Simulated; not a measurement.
# F6Ge4, PBE with spin-orbit coupling: a self-consistent calculation at fixed positions

Program: an electronic-structure code (development build), plane waves with its own PAW datasets. The cell is a known structure type with other elements put in, then strained and with its atoms displaced. It was generated, and needn't be a real material.

## Input

Lengths are in Å, energies in eV and positions fractional. Keys for the starting density, mixing and convergence are left out.

```yaml
crystal:
  lattice:
    - [4.324062, 3.745284, 0.087944]
    - [4.199533, -3.601943, -0.025477]
    - [0.605671, -0.059831, -4.732399]
  atoms:
    - { symbol: F, position: [0.396452, 0.399582, 0.72484] }
    - { symbol: F, position: [0.61792, 0.630686, 0.317121] }
    - { symbol: F, position: [0.856713, 0.500173, 0.827613] }
    - { symbol: F, position: [0.489338, 0.176779, 0.215467] }
    - { symbol: F, position: [0.120844, 0.488518, 0.200045] }
    - { symbol: F, position: [0.503534, 0.851347, 0.799432] }
    - { symbol: Ge, position: [0.291085, 0.698051, 0.504193] }
    - { symbol: Ge, position: [0.700819, 0.304751, 0.49361] }
    - { symbol: Ge, position: [0.212343, 0.200053, 0.972964] }
    - { symbol: Ge, position: [0.77461, 0.780154, 0.021011] }
kpoints:
  mp_grid: { grid: [3, 4, 4], shift: [0.5, 0.5, 0.5] }
magnetization:
  noncollinear: true
  spin_orbit: true
scf:
  occupations: { method: fermi_dirac }
hamiltonian:
  pseudopotentials: { kind: paw_fr }
  xc: pbe
basis:
  ecutwfc: 420
```

## Result

- Free energy: -22025.8634 eV per cell, -2202.5863 eV per atom (its zero depends on the PAW datasets)
- Energy extrapolated to zero smearing: -22025.7900 eV per cell
- Valence electrons: 98
- k-points at the start of the run: 24
- Spin: spinor wavefunctions, with every site's spin moment under 0.01 μB

Electrons near each atom are the smooth valence density's integral over a sphere (radii in Å: F 0.96, Ge 1.40). The spheres may overlap, only waves up to 11 Å⁻¹ are summed, and the values aren't ionic charges.

| Atom | Electrons |
|---|---|
| F 1 | 6.82 |
| F 2 | 6.85 |
| F 3 | 6.72 |
| F 4 | 6.72 |
| F 5 | 6.69 |
| F 6 | 6.72 |
| Ge 7 | 12.91 |
| Ge 8 | 12.93 |
| Ge 9 | 12.98 |
| Ge 10 | 13.52 |

Long-wave Fourier components of the smooth valence density, as its integral over the cell times exp(-iG·r), in electrons:

| h k l | d, Å | Re | Im |
|---|---|---|---|
| 1 0 0 | 5.649 | -16.0 | 0.74 |
| 0 1 0 | 5.445 | -17.5 | 0.28 |
| 0 0 1 | 4.735 | 4.45 | 0.14 |
| 1 1 0 | 4.229 | -11.2 | -2.34 |
| 0 1 1 | 3.764 | 11.2 | -0.21 |
| 1 0 1 | 3.736 | 14.8 | -0.87 |
| 1 -1 0 | 3.671 | 2.14 | -1.35 |
| 1 0 -1 | 3.531 | 9.93 | 1.30 |
| 0 1 -1 | 3.409 | 11.6 | -1.10 |
| 1 1 1 | 3.362 | -35.7 | -0.17 |
| 1 1 -1 | 2.981 | -47.5 | -3.48 |
| 1 -1 -1 | 2.944 | 28.4 | -0.98 |
| 1 -1 1 | 2.860 | 25.2 | -0.09 |
| 2 0 0 | 2.825 | -21.2 | -2.02 |

This state isn't known to be the ground state.
